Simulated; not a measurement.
# O7Zn2V2, r2SCAN: a self-consistent calculation at fixed positions

Program: an electronic-structure code (development build), plane waves with its own PAW datasets. The cell is strained, with displaced atoms. It was generated, and needn't be a real material.

## Input

Lengths are in Å, energies in eV and positions fractional. Keys for the starting density, mixing and convergence are left out.

```yaml
crystal:
  lattice:
    - [3.34661356, 4.00365589, -0.01977152]
    - [3.68377419, -4.28061069, 0.06009673]
    - [1.57236447, -0.01781097, -4.81252845]
  atoms:
    - { symbol: O, position: [0.40409311, 0.40828404, 0.79407397] }
    - { symbol: O, position: [0.60252578, 0.59583161, 0.19727408] }
    - { symbol: O, position: [0.36189187, 0.06497522, 0.28778026] }
    - { symbol: O, position: [0.93957507, 0.6321601, 0.72186568] }
    - { symbol: O, position: [0.64176697, 0.95363596, 0.6938576] }
    - { symbol: O, position: [0.06412489, 0.35777182, 0.29795533] }
    - { symbol: Zn, position: [0.2776639, 0.68532966, 0.50627837] }
    - { symbol: Zn, position: [0.6979838, 0.32745426, 0.495415] }
    - { symbol: V, position: [0.22141615, 0.20794643, 0.08425618], spin: 2.0 }
    - { symbol: V, position: [0.77175092, 0.78946082, 0.90760383], spin: 2.0 }
    - { symbol: O, position: [0.99733884, 0.98627765, 0.00364812] }
kpoints:
  mp_grid: { grid: [4, 4, 4], shift: [0.0, 0.5, 0.5] }
magnetization:
  spin_polarized: true
scf:
  occupations: { method: methfessel_paxton, width: 0.0481 }
hamiltonian:
  pseudopotentials: { kind: paw }
  xc: r2scan
basis:
  ecutwfc: 500
```

## Result

- Free energy: -16469.9365 eV per cell, -1497.2670 eV per atom (its zero depends on the PAW datasets)
- Energy extrapolated to zero smearing: -16469.9365 eV per cell
- Valence electrons: 92
- k-points at the start of the run: 32
- Spin: collinear, with every site's spin moment under 0.01 μB

Electrons near each atom are the smooth valence density's integral over a sphere (radii in Å: O 0.95, Zn 1.40, V 1.40). The spheres may overlap, only waves up to 11 Å⁻¹ are summed, and the values aren't ionic charges.

| Atom | Electrons |
|---|---|
| O 1 | 5.80 |
| O 2 | 5.82 |
| O 3 | 5.89 |
| O 4 | 5.86 |
| O 5 | 5.82 |
| O 6 | 5.79 |
| Zn 7 | 11.32 |
| Zn 8 | 11.28 |
| V 9 | 15.62 |
| V 10 | 15.78 |
| O 11 | 5.88 |

Long-wave Fourier components of the smooth valence density, as the integral over the cell of the density times exp(-iG·r), in electrons:

| h k l | d, Å | Re | Im |
|---|---|---|---|
| 0 1 0 | 5.415 | -4.00 | 0.15 |
| 1 0 0 | 4.998 | -1.91 | -0.04 |
| 0 0 1 | 4.821 | 0.55 | 0.52 |
| 1 -1 0 | 4.132 | 13.8 | -1.89 |
| 0 1 1 | 4.114 | -2.36 | 0.07 |
| 1 0 1 | 3.979 | -5.48 | 0.17 |
| 1 1 0 | 3.339 | -7.47 | 0.98 |
| 1 1 1 | 3.248 | -41.2 | -0.91 |
| 0 1 -1 | 3.241 | 26.6 | 1.04 |
| 1 -1 1 | 3.166 | 34.9 | -0.24 |
| 1 0 -1 | 3.117 | 21.6 | 0.28 |
| 1 -1 -1 | 3.109 | 37.2 | 0.87 |
| 0 2 0 | 2.708 | -10.7 | 0.40 |
| 0 2 1 | 2.641 | -5.51 | -0.49 |

This state isn't known to be the ground state.
